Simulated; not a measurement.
# Cd2Te6Ge3, PBE: a self-consistent calculation at fixed positions

Program: an electronic-structure code (development build), plane waves with its own PAW datasets. The cell is a known structure type with other elements put in, then strained and with its atoms displaced. It was generated, and needn't be a real material.

## Input

Lengths are in Å, energies in eV and positions fractional. Keys for the starting density, mixing and convergence are left out.

```yaml
crystal:
  lattice:
    - [2.017397, 3.443537, -0.017162]
    - [-2.083822, 3.481887, -0.018842]
    - [0.030256, -2.408873, 19.477392]
  atoms:
    - { symbol: Cd, position: [0.987478, 0.01871, 0.001406] }
    - { symbol: Te, position: [0.086648, 0.080475, 0.261013] }
    - { symbol: Te, position: [0.344765, 0.372479, 0.086299] }
    - { symbol: Te, position: [0.647183, 0.623881, 0.910349] }
    - { symbol: Cd, position: [0.266333, 0.273164, 0.826413] }
    - { symbol: Te, position: [0.90651, 0.922503, 0.737263] }
    - { symbol: Te, position: [0.814664, 0.819305, 0.435506] }
    - { symbol: Ge, position: [0.725212, 0.728418, 0.177165] }
    - { symbol: Ge, position: [0.453851, 0.4542, 0.35054] }
    - { symbol: Te, position: [0.194722, 0.179487, 0.562157] }
    - { symbol: Ge, position: [0.548962, 0.54741, 0.648776] }
kpoints:
  mp_grid: { grid: [5, 5, 1], shift: [0.5, 0.5, 0.0] }
magnetization:
  spin_polarized: false
scf:
  occupations: { method: fermi_dirac }
  lower_state_search: "off"
hamiltonian:
  pseudopotentials: { kind: paw }
  xc: pbe
basis:
  ecutwfc: 420
```

## Result

- Free energy: -71274.1469 eV per cell, -6479.4679 eV per atom (its zero depends on the PAW datasets)
- Energy extrapolated to zero smearing: -71274.0548 eV per cell
- Valence electrons: 178
- k-points at the start of the run: 13
- Spin: not polarised

Electrons near each atom are the smooth valence density's integral over a sphere (radii in Å: Cd 1.40, Te 1.40, Ge 1.40). The spheres may overlap, only waves up to 11 Å⁻¹ are summed, and the values aren't ionic charges.

| Atom | Electrons |
|---|---|
| Cd 1 | 18.80 |
| Te 2 | 14.11 |
| Te 3 | 14.17 |
| Te 4 | 14.23 |
| Cd 5 | 18.82 |
| Te 6 | 14.15 |
| Te 7 | 14.01 |
| Ge 8 | 12.69 |
| Ge 9 | 12.70 |
| Te 10 | 14.01 |
| Ge 11 | 12.68 |

Long-wave Fourier components of the smooth valence density, as its integral over the cell times exp(-iG·r), in electrons:

| h k l | d, Å | Re | Im |
|---|---|---|---|
| 0 0 1 | 19.465 | 14.0 | 4.98 |
| 0 0 2 | 9.732 | -3.15 | 4.96 |
| 0 0 3 | 6.488 | 5.13 | -0.40 |
| 0 0 4 | 4.866 | -2.83 | -5.32 |
| 0 0 5 | 3.893 | 14.6 | -5.90 |
| 0 1 0 | 3.550 | 3.89 | -6.24 |
| 0 1 -1 | 3.534 | -4.38 | -3.35 |
| 1 0 0 | 3.492 | 4.96 | -3.16 |
| 1 0 -1 | 3.477 | 1.53 | -0.54 |
| 1 1 -1 | 3.458 | 1.02 | 3.39 |
| 0 1 1 | 3.452 | 9.23 | -5.04 |
| 1 1 0 | 3.434 | 0.04 | 0.16 |
| 0 1 -2 | 3.409 | 3.54 | 1.34 |
| 1 0 1 | 3.399 | 10.6 | -2.10 |

This state isn't known to be the ground state.
